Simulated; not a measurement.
# Br6Cr2Sr2, HSE06: a self-consistent calculation at fixed positions

Program: an electronic-structure code (development build), plane waves with its own PAW datasets. The cell is a known structure type with other elements put in, then strained and with its atoms displaced. It was generated, and needn't be a real material.

## Input

Lengths are in Å, energies in eV and positions fractional. Keys for the starting density, mixing and convergence are left out.

```yaml
crystal:
  lattice:
    - [3.554505, 6.18891, 0.018929]
    - [-3.603339, 6.217104, 0.00902]
    - [0.008496, 0.013835, 6.105927]
  atoms:
    - { symbol: Br, position: [0.160767, 0.671175, 0.269662] }
    - { symbol: Br, position: [0.317209, 0.839929, 0.77228] }
    - { symbol: Br, position: [0.166415, 0.156445, 0.273394] }
    - { symbol: Br, position: [0.839959, 0.320396, 0.770199] }
    - { symbol: Br, position: [0.677223, 0.16076, 0.27855] }
    - { symbol: Br, position: [0.836462, 0.837717, 0.766589] }
    - { symbol: Cr, position: [0.007414, 0.994879, 0.998125] }
    - { symbol: Cr, position: [9.7e-05, 0.982282, 0.488042] }
    - { symbol: Sr, position: [0.328205, 0.332268, 0.749279] }
    - { symbol: Sr, position: [0.670734, 0.655988, 0.261815] }
kpoints:
  mp_grid: { grid: [2, 2, 2], shift: [0, 0, 0] }
magnetization:
  spin_polarized: false
scf:
  occupations: { method: fermi_dirac }
hamiltonian:
  pseudopotentials: { kind: paw }
  xc: hse06
basis:
  ecutwfc: 420
```

## Result

The hybrid ran on the mesh above. Its free energy and density were then corrected to a 3×3×3 mesh, by adding the change that a PBE run showed between the two meshes.

- Free energy: -30563.9009 eV per cell, -3056.3901 eV per atom (its zero depends on the PAW datasets)
- Valence electrons: 90
- k-points at the start of the run: 8
- Spin: not polarised

Electrons near each atom are the smooth valence density's integral over a sphere (radii in Å: Br 1.40, Cr 1.40, Sr 1.40). The spheres may overlap, only waves up to 11 Å⁻¹ are summed, and the values aren't ionic charges.

| Atom | Electrons |
|---|---|
| Br 1 | 6.25 |
| Br 2 | 6.25 |
| Br 3 | 6.20 |
| Br 4 | 6.19 |
| Br 5 | 6.23 |
| Br 6 | 6.21 |
| Cr 7 | 13.50 |
| Cr 8 | 13.56 |
| Sr 9 | 7.84 |
| Sr 10 | 7.83 |

Long-wave Fourier components of the smooth valence density, as its integral over the cell times exp(-iG·r), in electrons:

| h k l | d, Å | Re | Im |
|---|---|---|---|
| 0 1 0 | 6.221 | 24.1 | 1.46 |
| 1 1 0 | 6.203 | 24.3 | 1.09 |
| 1 0 0 | 6.179 | 24.9 | -0.78 |
| 0 0 1 | 6.106 | -1.03 | -0.72 |
| 1 1 1 | 4.361 | -3.01 | -3.26 |
| 0 1 -1 | 4.358 | -3.30 | 0.20 |
| 0 1 1 | 4.357 | 3.65 | -0.25 |
| 1 0 1 | 4.353 | 3.94 | -0.70 |
| 1 1 -1 | 4.341 | 3.75 | -1.33 |
| 1 0 -1 | 4.333 | -3.37 | 0.26 |
| 1 2 0 | 3.593 | 23.8 | 2.87 |
| 1 -1 0 | 3.579 | 24.0 | -2.52 |
| 2 1 0 | 3.568 | 24.0 | 0.91 |
| 0 2 0 | 3.111 | 6.00 | 2.18 |

This state isn't known to be the ground state.
